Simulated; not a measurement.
# Br6TeCs2, a composed functional: a self-consistent calculation at fixed positions

Program: an electronic-structure code (development build), plane waves with its own PAW datasets. The cell is a known structure type with other elements put in, at an estimated volume, with no exact symmetry. It was generated, and needn't be a real material.

## Input

Lengths are in Å, energies in eV and positions fractional. Keys for the starting density, mixing and convergence are left out.

```yaml
crystal:
  lattice:
    - [0.14173189, 5.49050355, 5.38732997]
    - [5.53952255, 0.10543567, 5.42362619]
    - [5.60566882, 5.59294604, 0.0392894]
  atoms:
    - { symbol: Br, position: [0.762872, 0.263925, 0.206819] }
    - { symbol: Br, position: [0.226543, 0.77924, 0.221327] }
    - { symbol: Br, position: [0.27577, 0.720927, 0.772591] }
    - { symbol: Br, position: [0.756071, 0.238997, 0.754197] }
    - { symbol: Br, position: [0.234821, 0.224566, 0.763947] }
    - { symbol: Br, position: [0.755387, 0.760191, 0.242591] }
    - { symbol: Te, position: [0.033146, 0.009957, 0.972579] }
    - { symbol: Cs, position: [0.232987, 0.275503, 0.243478] }
    - { symbol: Cs, position: [0.746463, 0.738851, 0.762708] }
kpoints:
  mp_grid: { grid: [3, 3, 3], shift: [0.5, 0.0, 0.5] }
magnetization:
  spin_polarized: false
scf:
  occupations: { method: fermi_dirac }
  lower_state_search: "off"
hamiltonian:
  pseudopotentials: { kind: paw }
  xc: { exchange: { slater: 0.22, pbe: 0.78 }, correlation: pbe }
basis:
  ecutwfc: 420
```

## Result

- Free energy: -34710.8985 eV per cell, -3856.7665 eV per atom (its zero depends on the PAW datasets)
- Energy extrapolated to zero smearing: -34710.8985 eV per cell
- Valence electrons: 76
- k-points at the start of the run: 14
- Spin: not polarised

Electrons near each atom are the smooth valence density's integral over a sphere (radii in Å: Br 1.40, Te 1.40, Cs 1.40). The spheres may overlap, only waves up to 11 Å⁻¹ are summed, and the values aren't ionic charges.

| Atom | Electrons |
|---|---|
| Br 1 | 6.06 |
| Br 2 | 6.16 |
| Br 3 | 6.05 |
| Br 4 | 6.06 |
| Br 5 | 6.30 |
| Br 6 | 6.06 |
| Te 7 | 14.20 |
| Cs 8 | 6.68 |
| Cs 9 | 6.68 |

Long-wave Fourier components of the smooth valence density, as the integral over the cell of the density times exp(-iG·r), in electrons:

| h k l | d, Å | Re | Im |
|---|---|---|---|
| 1 1 1 | 6.411 | 17.2 | -0.88 |
| 0 0 1 | 6.349 | 18.6 | 2.41 |
| 0 1 0 | 6.251 | 13.2 | -0.74 |
| 1 0 0 | 6.195 | 15.2 | -2.28 |
| 0 1 1 | 5.498 | 11.5 | 1.52 |
| 1 0 1 | 5.486 | 11.5 | -2.91 |
| 1 1 0 | 5.385 | 11.2 | -5.37 |
| 1 1 2 | 3.959 | 12.5 | -0.75 |
| 1 2 1 | 3.874 | 11.7 | -3.21 |
| 2 1 1 | 3.844 | 11.3 | -5.56 |
| 0 1 -1 | 3.843 | 11.2 | -2.40 |
| 1 0 -1 | 3.821 | 11.1 | -2.47 |
| 1 -1 0 | 3.812 | 11.7 | -0.30 |
| 1 2 2 | 3.356 | 9.66 | 0.20 |

This state isn't known to be the ground state.
